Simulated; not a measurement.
# SmB6, PBE: a self-consistent calculation at fixed positions

Program: an electronic-structure code (development build), plane waves with its own PAW datasets. The cell is strained, with displaced atoms. It was generated, and needn't be a real material.

## Input

Lengths are in Å, energies in eV and positions fractional. Keys for the starting density, mixing and convergence are left out.

```yaml
crystal:
  lattice:
    - [4.046904, 0.010901, -0.001917]
    - [0.010901, 4.061732, 0.001322]
    - [-0.001917, 0.001322, 4.083705]
  atoms:
    - { symbol: Sm, position: [0.509059, 0.53081, 0.497107] }
    - { symbol: B, position: [0.990285, 0.980717, 0.29336] }
    - { symbol: B, position: [0.965371, 0.031124, 0.702217] }
    - { symbol: B, position: [0.294421, 0.993127, 0.000171] }
    - { symbol: B, position: [0.725331, 0.944452, 0.99523] }
    - { symbol: B, position: [0.012564, 0.294032, 0.005727] }
    - { symbol: B, position: [0.015468, 0.682819, 0.974243] }
kpoints:
  mp_grid: { grid: [5, 5, 5], shift: [0.0, 0.0, 0.5] }
magnetization:
  spin_polarized: false
scf:
  occupations: { method: fermi_dirac }
  lower_state_search: "off"
hamiltonian:
  pseudopotentials: { kind: paw }
  xc: pbe
basis:
  ecutwfc: 420
```

## Result

- Free energy: -9177.9130 eV per cell, -1311.1304 eV per atom (its zero depends on the PAW datasets)
- Energy extrapolated to zero smearing: -9177.5348 eV per cell
- Valence electrons: 34
- k-points at the start of the run: 63
- Spin: not polarised

Electrons near each atom are the smooth valence density's integral over a sphere (radii in Å: Sm 1.40, B 1.15). The spheres may overlap, only waves up to 11 Å⁻¹ are summed, and the values aren't ionic charges.

| Atom | Electrons |
|---|---|
| Sm 1 | 13.70 |
| B 2 | 3.72 |
| B 3 | 3.75 |
| B 4 | 3.63 |
| B 5 | 3.93 |
| B 6 | 3.79 |
| B 7 | 3.84 |

Long-wave Fourier components of the smooth valence density, as the integral over the cell of the density times exp(-iG·r), in electrons:

| h k l | d, Å | Re | Im |
|---|---|---|---|
| 0 0 1 | 4.084 | -4.11 | 0.10 |
| 0 1 0 | 4.062 | -4.29 | 2.69 |
| 1 0 0 | 4.047 | -3.87 | 0.91 |
| 0 1 1 | 2.881 | 9.28 | -1.04 |
| 0 1 -1 | 2.879 | 8.90 | -1.19 |
| 1 0 -1 | 2.876 | 9.85 | -1.06 |
| 1 1 0 | 2.874 | 8.82 | -1.90 |
| 1 0 1 | 2.873 | 9.40 | -0.51 |
| 1 -1 0 | 2.859 | 9.62 | 1.87 |
| 1 1 -1 | 2.351 | -8.11 | 1.67 |
| 1 1 1 | 2.350 | -8.28 | 1.36 |
| 1 -1 -1 | 2.343 | -7.44 | -0.56 |
| 1 -1 1 | 2.341 | -7.97 | -1.06 |
| 0 0 2 | 2.042 | 6.68 | 0.38 |

This state isn't known to be the ground state. Spin polarisation was switched off, and a magnetic state may lie much lower.
